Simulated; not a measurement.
# TiZn17O18, PBE +U: a self-consistent calculation at fixed positions

Program: an electronic-structure code (development build), plane waves with its own PAW datasets. The cell is a crystal's, with a point defect. It was generated, and needn't be a real material.

## Input

Lengths are in Å, energies in eV and positions fractional. Keys for the starting density, mixing and convergence are left out.

```yaml
crystal:
  lattice:
    - [9.74759348, 0.0, 0.0]
    - [-4.87379674, 8.44166358, 0.0]
    - [0.0, 0.0, 5.24745449]
  atoms:
    - { symbol: Ti, position: [0.111111111, 0.888888889, 0.0], spin: 1.0 }
    - { symbol: Zn, position: [0.111111111, 0.222222222, 0.0] }
    - { symbol: Zn, position: [0.111111111, 0.555555556, 0.0] }
    - { symbol: Zn, position: [0.444444444, 0.888888889, 0.0] }
    - { symbol: Zn, position: [0.444444444, 0.222222222, 0.0] }
    - { symbol: Zn, position: [0.444444444, 0.555555556, 0.0] }
    - { symbol: Zn, position: [0.777777778, 0.888888889, 0.0] }
    - { symbol: Zn, position: [0.777777778, 0.222222222, 0.0] }
    - { symbol: Zn, position: [0.777777778, 0.555555556, 0.0] }
    - { symbol: Zn, position: [0.222222222, 0.777777778, 0.5] }
    - { symbol: Zn, position: [0.222222222, 0.111111111, 0.5] }
    - { symbol: Zn, position: [0.222222222, 0.444444444, 0.5] }
    - { symbol: Zn, position: [0.555555556, 0.777777778, 0.5] }
    - { symbol: Zn, position: [0.555555556, 0.111111111, 0.5] }
    - { symbol: Zn, position: [0.555555556, 0.444444444, 0.5] }
    - { symbol: Zn, position: [0.888888889, 0.777777778, 0.5] }
    - { symbol: Zn, position: [0.888888889, 0.111111111, 0.5] }
    - { symbol: Zn, position: [0.888888889, 0.444444444, 0.5] }
    - { symbol: O, position: [0.111111111, 0.888888889, 0.391906022] }
    - { symbol: O, position: [0.111111111, 0.222222222, 0.379] }
    - { symbol: O, position: [0.111111111, 0.555555556, 0.379] }
    - { symbol: O, position: [0.444444444, 0.888888889, 0.379] }
    - { symbol: O, position: [0.444444444, 0.222222222, 0.379] }
    - { symbol: O, position: [0.444444444, 0.555555556, 0.379] }
    - { symbol: O, position: [0.777777778, 0.888888889, 0.379] }
    - { symbol: O, position: [0.777777778, 0.222222222, 0.379] }
    - { symbol: O, position: [0.777777778, 0.555555556, 0.379] }
    - { symbol: O, position: [0.226021763, 0.773978237, 0.8748623] }
    - { symbol: O, position: [0.226021763, 0.118710192, 0.8748623] }
    - { symbol: O, position: [0.222222222, 0.444444444, 0.879] }
    - { symbol: O, position: [0.555555556, 0.777777778, 0.879] }
    - { symbol: O, position: [0.555555556, 0.111111111, 0.879] }
    - { symbol: O, position: [0.555555556, 0.444444444, 0.879] }
    - { symbol: O, position: [0.881289808, 0.773978237, 0.8748623] }
    - { symbol: O, position: [0.888888889, 0.111111111, 0.879] }
    - { symbol: O, position: [0.888888889, 0.444444444, 0.879] }
kpoints:
  mp_grid: { grid: [2, 2, 4], shift: [0.0, 0.0, 0.0] }
magnetization:
  spin_polarized: true
scf:
  occupations: { method: fermi_dirac, width: 0.0473 }
hamiltonian:
  pseudopotentials: { kind: paw }
  xc: pbe
  hubbard:
    projectors: all-electron-ortho-atomic
    sites: [{ species: Ti, l: d, u_eff: 5.65 }]
basis:
  ecutwfc: 420
total_charge: 1
```

## Result

- Free energy: -69150.6967 eV per cell, -1920.8527 eV per atom (its zero depends on the PAW datasets)
- Energy extrapolated to zero smearing: -69150.6967 eV per cell
- Valence electrons: 323
- k-points at the start of the run: 12 (the crystal's symmetry wasn't imposed)
- Spin: collinear

Electrons near each atom are the smooth valence density's integral over a sphere (radii in Å: Ti 1.40, Zn 1.40, O 0.95). The spheres may overlap, only waves up to 11 Å⁻¹ are summed, and the values aren't ionic charges. The spin moments are the program's own, from other spheres that don't overlap.

| Atom | Electrons | Spin moment, μB |
|---|---|---|
| Ti 1 | 10.94 | 0.75 |
| Zn 2 | 11.80 | 0.00 |
| Zn 3 | 11.80 | 0.00 |
| Zn 4 | 11.81 | 0.00 |
| Zn 5 | 11.81 | 0.00 |
| Zn 6 | 11.79 | 0.00 |
| Zn 7 | 11.81 | 0.00 |
| Zn 8 | 11.78 | 0.00 |
| Zn 9 | 11.81 | 0.00 |
| Zn 10 | 11.85 | 0.00 |
| Zn 11 | 11.85 | 0.00 |
| Zn 12 | 11.78 | 0.00 |
| Zn 13 | 11.78 | 0.00 |
| Zn 14 | 11.78 | 0.00 |
| Zn 15 | 11.78 | 0.00 |
| Zn 16 | 11.84 | 0.00 |
| Zn 17 | 11.78 | 0.00 |
| Zn 18 | 11.78 | 0.00 |
| O 19 | 5.75 | 0.00 |
| O 20 | 5.71 | 0.00 |
| O 21 | 5.71 | 0.00 |
| O 22 | 5.71 | 0.00 |
| O 23 | 5.71 | 0.00 |
| O 24 | 5.71 | 0.00 |
| O 25 | 5.71 | 0.00 |
| O 26 | 5.71 | 0.00 |
| O 27 | 5.71 | 0.00 |
| O 28 | 5.75 | -0.01 |
| O 29 | 5.75 | -0.01 |
| O 30 | 5.71 | 0.00 |
| O 31 | 5.71 | 0.00 |
| O 32 | 5.71 | 0.00 |
| O 33 | 5.71 | 0.00 |
| O 34 | 5.75 | -0.01 |
| O 35 | 5.71 | 0.00 |
| O 36 | 5.71 | 0.00 |

Eigenvalues of the Hubbard occupation matrices (spin up; spin down):

- Ti 1 3d: 0.09 0.14 0.17 0.17 1.00; 0.06 0.08 0.14 0.15 0.15

Long-wave Fourier components of the smooth valence density, as its integral over the cell times exp(-iG·r), in electrons:

| h k l | d, Å | Re | Im |
|---|---|---|---|
| 0 1 0 | 8.442 | -0.84 | -0.49 |
| 1 0 0 | 8.442 | -0.84 | 0.49 |
| 1 -1 0 | 8.442 | 0.00 | 0.98 |
| 0 0 1 | 5.247 | -1.39 | 0.60 |
| 1 1 0 | 4.874 | -1.48 | 0.00 |
| 1 -2 0 | 4.874 | 0.76 | 1.32 |
| 2 -1 0 | 4.874 | 0.74 | 1.29 |
| 0 1 1 | 4.457 | -1.55 | -0.94 |
| 0 1 -1 | 4.457 | -1.07 | -1.04 |
| 1 0 1 | 4.457 | -1.11 | 1.07 |
| 1 0 -1 | 4.457 | -1.51 | 0.92 |
| 1 -1 1 | 4.457 | -0.04 | 1.81 |
| 1 -1 -1 | 4.457 | -0.37 | 1.45 |
| 0 2 0 | 4.221 | -0.76 | -1.54 |

This state isn't known to be the ground state.
